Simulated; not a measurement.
# F6AgPd, r2SCAN with spin-orbit coupling: a self-consistent calculation at fixed positions

Program: an electronic-structure code (development build), plane waves with its own PAW datasets. The cell is a known structure type with other elements put in, then strained and with its atoms displaced. It was generated, and needn't be a real material.

## Input

Lengths are in Å, energies in eV and positions fractional. Keys for the starting density, mixing and convergence are left out.

```yaml
crystal:
  lattice:
    - [5.032763, -0.022986, 0.001666]
    - [-2.536288, 4.321012, 0.011344]
    - [-2.521444, 1.461276, 4.694169]
  atoms:
    - { symbol: F, position: [0.256017, 0.078039, 0.74006] }
    - { symbol: F, position: [0.911161, 0.401636, 0.740479] }
    - { symbol: F, position: [0.582124, 0.742286, 0.725785] }
    - { symbol: F, position: [0.740763, 0.918908, 0.246835] }
    - { symbol: F, position: [0.095526, 0.583587, 0.296146] }
    - { symbol: F, position: [0.442922, 0.238569, 0.252566] }
    - { symbol: Ag, position: [0.483887, 0.4954, 0.475361] }
    - { symbol: Pd, position: [0.024319, 0.000654, 0.999101] }
kpoints:
  mp_grid: { grid: [4, 5, 4], shift: [0.0, 0.0, 0.5] }
magnetization:
  noncollinear: true
  spin_orbit: true
scf:
  occupations: { method: fermi_dirac }
hamiltonian:
  pseudopotentials: { kind: paw_fr }
  xc: r2scan
basis:
  ecutwfc: 500
```

## Result

- Free energy: -19425.2512 eV per cell, -2428.1564 eV per atom (its zero depends on the PAW datasets)
- Energy extrapolated to zero smearing: -19425.1680 eV per cell
- Valence electrons: 79
- k-points at the start of the run: 40
- Spin: spinor wavefunctions, with every site's spin moment under 0.01 μB

Electrons near each atom are the smooth valence density's integral over a sphere (radii in Å: F 0.96, Ag 1.40, Pd 1.40). The spheres may overlap, only waves up to 11 Å⁻¹ are summed, and the values aren't ionic charges.

| Atom | Electrons |
|---|---|
| F 1 | 6.68 |
| F 2 | 6.66 |
| F 3 | 6.66 |
| F 4 | 6.66 |
| F 5 | 6.71 |
| F 6 | 6.68 |
| Ag 7 | 18.43 |
| Pd 8 | 17.07 |

Long-wave Fourier components of the smooth valence density, as the integral over the cell of the density times exp(-iG·r), in electrons:

| h k l | d, Å | Re | Im |
|---|---|---|---|
| 0 0 1 | 4.691 | -4.38 | -2.10 |
| 1 -1 -1 | 4.170 | 0.24 | -2.55 |
| 1 0 0 | 4.141 | -2.55 | -2.89 |
| 0 1 0 | 4.114 | -0.44 | -0.84 |
| 1 -1 0 | 3.704 | 25.0 | -0.77 |
| 0 1 1 | 3.684 | 28.4 | 0.75 |
| 1 0 -1 | 3.681 | 25.4 | -2.84 |
| 1 -1 -2 | 2.742 | 21.7 | -0.96 |
| 1 0 1 | 2.735 | 21.3 | 2.92 |
| 0 1 -1 | 2.718 | 23.1 | -2.12 |
| 2 -1 -1 | 2.516 | 7.21 | -1.20 |
| 1 -2 -1 | 2.505 | 3.58 | -1.16 |
| 1 1 0 | 2.485 | 7.05 | -0.23 |
| 1 -1 1 | 2.363 | 0.36 | -2.99 |

A later search on this cell and these settings reached a state 17 meV per atom lower, so the state above isn't the ground state.
